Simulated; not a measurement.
# LaN, PBE: a self-consistent calculation at fixed positions

Program: an electronic-structure code (development build), plane waves with its own PAW datasets. The cell matches entry 1537959 of the Crystallography Open Database, at 1.023 times its volume per atom.

## Input

Lengths are in Å, energies in eV and positions fractional. Keys for the starting density, mixing and convergence are left out.

```yaml
crystal:
  lattice:
    - [0.0, 2.664795, 2.664795]
    - [2.664795, 0.0, 2.664795]
    - [2.664795, 2.664795, 0.0]
  atoms:
    - { symbol: La, position: [0.0, 0.0, 0.0] }
    - { symbol: "N", position: [0.5, 0.5, 0.5] }
kpoints:
  mp_grid: { grid: [6, 6, 6], shift: [0.0, 0.0, 0.0] }
magnetization:
  spin_polarized: false
scf:
  occupations: { method: fermi_dirac }
  lower_state_search: "off"
hamiltonian:
  pseudopotentials: { kind: paw }
  xc: pbe
basis:
  ecutwfc: 420
```

## Result

- Free energy: -6636.6482 eV per cell, -3318.3241 eV per atom (its zero depends on the PAW datasets)
- Energy extrapolated to zero smearing: -6636.6434 eV per cell
- Valence electrons: 16
- k-points at the start of the run: 16
- Spin: not polarised

Electrons near each atom are the smooth valence density's integral over a sphere (radii in Å: La 1.40, N 1.02). The spheres may overlap, only waves up to 11 Å⁻¹ are summed, and the values aren't ionic charges.

| Atom | Electrons |
|---|---|
| La 1 | 8.25 |
| N 2 | 4.71 |

Long-wave Fourier components of the smooth valence density, as its integral over the cell times exp(-iG·r), in electrons:

| h k l | d, Å | Re | Im |
|---|---|---|---|
| 0 0 1 | 3.077 | 0.62 | 0.00 |
| 0 1 0 | 3.077 | 0.62 | 0.00 |
| 1 0 0 | 3.077 | 0.62 | 0.00 |
| 1 1 1 | 3.077 | 0.62 | 0.00 |
| 0 1 1 | 2.665 | 6.41 | 0.00 |
| 1 0 1 | 2.665 | 6.41 | 0.00 |
| 1 1 0 | 2.665 | 6.41 | 0.00 |
| 0 1 -1 | 1.884 | 2.84 | 0.00 |
| 1 0 -1 | 1.884 | 2.84 | 0.00 |
| 1 1 2 | 1.884 | 2.84 | 0.00 |
| 1 2 1 | 1.884 | 2.84 | 0.00 |
| 1 -1 0 | 1.884 | 2.84 | 0.00 |
| 2 1 1 | 1.884 | 2.84 | 0.00 |
| 0 1 2 | 1.607 | -0.78 | 0.00 |

This state isn't known to be the ground state.
